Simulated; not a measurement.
# TmSi2Ru2, r2SCAN: a self-consistent calculation at fixed positions

Program: an electronic-structure code (development build), plane waves with its own PAW datasets. The cell is strained, with displaced atoms. It was generated, and needn't be a real material.

## Input

Lengths are in Å, energies in eV and positions fractional. Keys for the starting density, mixing and convergence are left out.

```yaml
crystal:
  lattice:
    - [-0.002048, 4.24056, 0.017021]
    - [4.197644, -0.002048, -0.017353]
    - [2.117631, 2.099803, -4.726248]
  atoms:
    - { symbol: Tm, position: [0.013042, 0.995838, 0.99702] }
    - { symbol: Si, position: [0.382766, 0.382108, 0.244874] }
    - { symbol: Si, position: [0.631234, 0.606585, 0.747066] }
    - { symbol: Ru, position: [0.753941, 0.242584, 0.500188] }
    - { symbol: Ru, position: [0.22365, 0.737698, 0.517629] }
kpoints:
  mp_grid: { grid: [5, 5, 4], shift: [0.5, 0.0, 0.5] }
magnetization:
  spin_polarized: false
scf:
  occupations: { method: fermi_dirac, width: 0.0834 }
  lower_state_search: standard
hamiltonian:
  pseudopotentials: { kind: paw }
  xc: r2scan
basis:
  ecutwfc: 500
```

## Result

- Free energy: -25985.5633 eV per cell, -5197.1127 eV per atom (its zero depends on the PAW datasets)
- Energy extrapolated to zero smearing: -25985.4219 eV per cell
- Valence electrons: 63
- k-points at the start of the run: 50
- Spin: not polarised

Electrons near each atom are the smooth valence density's integral over a sphere (radii in Å: Tm 1.40, Si 1.40, Ru 1.40). The spheres may overlap, only waves up to 11 Å⁻¹ are summed, and the values aren't ionic charges.

| Atom | Electrons |
|---|---|
| Tm 1 | 20.85 |
| Si 2 | 3.83 |
| Si 3 | 4.03 |
| Ru 4 | 15.40 |
| Ru 5 | 15.41 |

Long-wave Fourier components of the smooth valence density, as the integral over the cell of the density times exp(-iG·r), in electrons:

| h k l | d, Å | Re | Im |
|---|---|---|---|
| 0 0 1 | 4.726 | -6.65 | 1.83 |
| 1 0 0 | 3.881 | 17.4 | -1.19 |
| 1 0 1 | 3.857 | 14.2 | -1.10 |
| 0 1 1 | 3.848 | 14.4 | 0.64 |
| 0 1 0 | 3.824 | 14.6 | 0.34 |
| 1 -1 0 | 2.985 | -1.48 | -2.06 |
| 1 1 1 | 2.982 | -1.37 | -2.04 |
| 1 0 -1 | 2.539 | 12.5 | -1.79 |
| 1 -1 -1 | 2.537 | 30.0 | -0.74 |
| 0 1 2 | 2.530 | 16.5 | 0.89 |
| 1 1 2 | 2.522 | 30.1 | 0.08 |
| 1 1 0 | 2.522 | 30.0 | 1.33 |
| 1 0 2 | 2.519 | 14.7 | -0.63 |
| 1 -1 1 | 2.510 | 30.0 | -2.00 |

This state isn't known to be the ground state. Spin polarisation was switched off, and a magnetic state may lie much lower.
